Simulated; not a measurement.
# Ti4Ge4Nd4, a composed functional: a self-consistent calculation at fixed positions

Program: an electronic-structure code (development build), plane waves with its own PAW datasets. The cell is a slab in vacuum. It was generated, and needn't be a real material.

## Input

Lengths are in Å, energies in eV and positions fractional. Keys for the starting density, mixing and convergence are left out.

```yaml
crystal:
  lattice:
    - [4.037549, 0.0, 0.0]
    - [0.10894, 3.996001, 0.0]
    - [0.0, 0.0, 30.83547151]
  atoms:
    - { symbol: Ti, position: [0.796769, 0.17761, 0.47431853] }
    - { symbol: Ti, position: [0.759732, 0.248012, 0.71267858] }
    - { symbol: Ti, position: [0.26061, 0.749405, 0.46930041] }
    - { symbol: Ti, position: [0.227414, 0.671799, 0.72434344] }
    - { symbol: Ge, position: [0.216136, 0.271935, 0.27565656] }
    - { symbol: Ge, position: [0.232588, 0.178535, 0.52603275] }
    - { symbol: Ge, position: [0.789745, 0.780327, 0.4154302] }
    - { symbol: Ge, position: [0.686371, 0.652859, 0.66470784] }
    - { symbol: Nd, position: [0.292523, 0.255465, 0.38530358] }
    - { symbol: Nd, position: [0.232261, 0.205786, 0.63750145] }
    - { symbol: Nd, position: [0.778379, 0.762727, 0.30477313] }
    - { symbol: Nd, position: [0.796493, 0.699829, 0.5644097] }
kpoints:
  mp_grid: { grid: [5, 5, 1], shift: [0.5, 0.0, 0.0] }
magnetization:
  spin_polarized: false
scf:
  occupations: { method: fermi_dirac, width: 0.0776 }
hamiltonian:
  pseudopotentials: { kind: paw }
  xc: { exchange: r2scan, correlation: pbe }
efield:
  axis: 3
  dipole_correction: true
basis:
  ecutwfc: 500
```

## Result

- Free energy: -56592.3019 eV per cell, -4716.0252 eV per atom (its zero depends on the PAW datasets)
- Energy extrapolated to zero smearing: -56591.7954 eV per cell
- Valence electrons: 160
- k-points at the start of the run: 13
- Spin: not polarised

Electrons near each atom are the smooth valence density's integral over a sphere (radii in Å: Ti 1.40, Ge 1.40, Nd 1.40). The spheres may overlap, only waves up to 11 Å⁻¹ are summed, and the values aren't ionic charges.

| Atom | Electrons |
|---|---|
| Ti 1 | 11.10 |
| Ti 2 | 11.06 |
| Ti 3 | 11.06 |
| Ti 4 | 10.74 |
| Ge 5 | 12.88 |
| Ge 6 | 13.38 |
| Ge 7 | 13.38 |
| Ge 8 | 13.54 |
| Nd 9 | 11.56 |
| Nd 10 | 11.66 |
| Nd 11 | 11.54 |
| Nd 12 | 11.56 |

Long-wave Fourier components of the smooth valence density, as the integral over the cell of the density times exp(-iG·r), in electrons:

| h k l | d, Å | Re | Im |
|---|---|---|---|
| 0 0 1 | 30.835 | -100 | 6.40 |
| 0 0 2 | 15.418 | -0.96 | -2.18 |
| 0 0 3 | 10.278 | 26.0 | -10.2 |
| 0 0 4 | 7.709 | 17.1 | 18.9 |
| 0 0 5 | 6.167 | -34.5 | -15.4 |
| 0 0 6 | 5.139 | 0.31 | 1.50 |
| 0 0 7 | 4.405 | 23.6 | 13.5 |
| 1 0 0 | 4.036 | 8.61 | -1.34 |
| 1 0 1 | 4.002 | -12.8 | -4.92 |
| 1 0 -1 | 4.002 | 1.12 | 3.32 |
| 0 1 0 | 3.996 | -1.05 | -1.53 |
| 0 1 1 | 3.963 | -10.0 | -9.64 |
| 0 1 -1 | 3.963 | -0.79 | 7.67 |
| 1 0 2 | 3.905 | 4.40 | 2.40 |

This state isn't known to be the ground state. Spin polarisation was switched off, and a magnetic state may lie much lower.
